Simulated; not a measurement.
# As2Si2Yb, PBE0: a self-consistent calculation at fixed positions

Program: an electronic-structure code (development build), plane waves with its own PAW datasets. The cell is a known structure type with other elements put in, at an estimated volume. It was generated, and needn't be a real material.

## Input

Lengths are in Å, energies in eV and positions fractional. Keys for the starting density, mixing and convergence are left out.

```yaml
crystal:
  lattice:
    - [0.0, 4.202192, 0.0]
    - [4.202192, 0.0, 0.0]
    - [2.101096, 2.101096, -5.125058]
  atoms:
    - { symbol: As, position: [0.75, 0.25, 0.5] }
    - { symbol: As, position: [0.25, 0.75, 0.5] }
    - { symbol: Si, position: [0.375, 0.375, 0.25] }
    - { symbol: Si, position: [0.625, 0.625, 0.75] }
    - { symbol: Yb, position: [0.0, 0.0, 0.0] }
kpoints:
  mp_grid: { grid: [3, 3, 2], shift: [0, 0, 0] }
magnetization:
  spin_polarized: false
scf:
  occupations: { method: fermi_dirac, width: 0.031 }
hamiltonian:
  pseudopotentials: { kind: paw }
  xc: pbe0
basis:
  ecutwfc: 420
```

## Result

The hybrid ran on the mesh above. Its free energy and density were then corrected to a 5×5×4 mesh, by adding the change that a PBE run showed between the two meshes.

- Free energy: -24777.8921 eV per cell, -4955.5784 eV per atom (its zero depends on the PAW datasets)
- Valence electrons: 62
- k-points at the start of the run: 8
- Spin: not polarised

Electrons near each atom are the smooth valence density's integral over a sphere (radii in Å: As 1.40, Si 1.40, Yb 1.40). The spheres may overlap, only waves up to 11 Å⁻¹ are summed, and the values aren't ionic charges.

| Atom | Electrons |
|---|---|
| As 1 | 14.34 |
| As 2 | 14.34 |
| Si 3 | 3.58 |
| Si 4 | 3.58 |
| Yb 5 | 22.10 |

Long-wave Fourier components of the smooth valence density, as its integral over the cell times exp(-iG·r), in electrons:

| h k l | d, Å | Re | Im |
|---|---|---|---|
| 0 0 1 | 5.125 | -4.98 | 0.00 |
| 0 1 0 | 3.888 | 16.1 | 0.00 |
| 0 1 1 | 3.888 | 16.1 | 0.00 |
| 1 0 0 | 3.888 | 16.1 | 0.00 |
| 1 0 1 | 3.888 | 16.1 | 0.00 |
| 1 1 1 | 2.971 | -1.52 | 0.00 |
| 1 -1 0 | 2.971 | -1.52 | 0.00 |
| 0 1 2 | 2.651 | 16.2 | 0.00 |
| 0 1 -1 | 2.651 | 16.2 | 0.00 |
| 1 0 2 | 2.651 | 16.2 | 0.00 |
| 1 0 -1 | 2.651 | 16.2 | 0.00 |
| 1 1 0 | 2.571 | 32.9 | 0.00 |
| 1 1 2 | 2.571 | 32.9 | 0.00 |
| 1 -1 1 | 2.571 | 32.9 | 0.00 |

This state isn't known to be the ground state.
